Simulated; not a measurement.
# Fe2Ge2Ce, PBE: a self-consistent calculation at fixed positions

Program: an electronic-structure code (development build), plane waves with its own PAW datasets. The cell is a known structure type with other elements put in, then strained and with its atoms displaced. It was generated, and needn't be a real material.

## Input

Lengths are in Å, energies in eV and positions fractional. Keys for the starting density, mixing and convergence are left out.

```yaml
crystal:
  lattice:
    - [0.056519, 4.123081, 0.002129]
    - [3.874656, 0.056519, 0.067972]
    - [1.875548, 2.08698, -4.970169]
  atoms:
    - { symbol: Fe, position: [0.764783, 0.276125, 0.482863], spin: 4.0 }
    - { symbol: Fe, position: [0.236378, 0.747257, 0.503573], spin: 4.0 }
    - { symbol: Ge, position: [0.369978, 0.396757, 0.248062] }
    - { symbol: Ge, position: [0.624347, 0.620254, 0.743424] }
    - { symbol: Ce, position: [0.966921, 0.050611, 0.994339], spin: 1.0 }
kpoints:
  mp_grid: { grid: [5, 5, 4], shift: [0.5, 0.5, 0.0] }
magnetization:
  spin_polarized: true
scf:
  occupations: { method: fermi_dirac }
hamiltonian:
  pseudopotentials: { kind: paw }
  xc: pbe
basis:
  ecutwfc: 420
```

## Result

- Free energy: -24128.3188 eV per cell, -4825.6638 eV per atom (its zero depends on the PAW datasets)
- Energy extrapolated to zero smearing: -24128.1968 eV per cell
- Valence electrons: 72
- k-points at the start of the run: 51
- Spin: collinear
- Total spin moment of the cell: about 0.8 μB

Electrons near each atom are the smooth valence density's integral over a sphere (radii in Å: Fe 1.40, Ge 1.40, Ce 1.40). The spheres may overlap, only waves up to 11 Å⁻¹ are summed, and the values aren't ionic charges. The spin moments are the program's own, from other spheres that don't overlap.

| Atom | Electrons | Spin moment, μB |
|---|---|---|
| Fe 1 | 16.04 | 0.53 |
| Fe 2 | 16.03 | 0.52 |
| Ge 3 | 13.55 | -0.01 |
| Ge 4 | 13.52 | -0.01 |
| Ce 5 | 9.43 | -0.23 |

Long-wave Fourier components of the smooth valence density, as the integral over the cell of the density times exp(-iG·r), in electrons:

| h k l | d, Å | Re | Im |
|---|---|---|---|
| 0 0 1 | 5.003 | -20.2 | -0.91 |
| 1 0 0 | 3.812 | -6.63 | 1.08 |
| 1 0 1 | 3.811 | -9.81 | 0.87 |
| 0 1 0 | 3.655 | -12.9 | -0.90 |
| 0 1 1 | 3.568 | -7.10 | -1.35 |
| 1 1 1 | 2.863 | 0.76 | 0.29 |
| 1 -1 0 | 2.783 | -0.12 | 1.76 |
| 1 0 -1 | 2.593 | 13.0 | 0.63 |
| 1 0 2 | 2.592 | 15.1 | 1.79 |
| 0 1 -1 | 2.572 | 17.9 | -2.46 |
| 1 1 0 | 2.514 | 24.3 | -1.94 |
| 0 0 2 | 2.501 | 5.73 | 1.00 |
| 0 1 2 | 2.484 | 17.2 | -0.74 |
| 1 -1 1 | 2.459 | 23.8 | 3.93 |

This state isn't known to be the ground state. An open f shell has many self-consistent states, and a run often ends in a higher one.
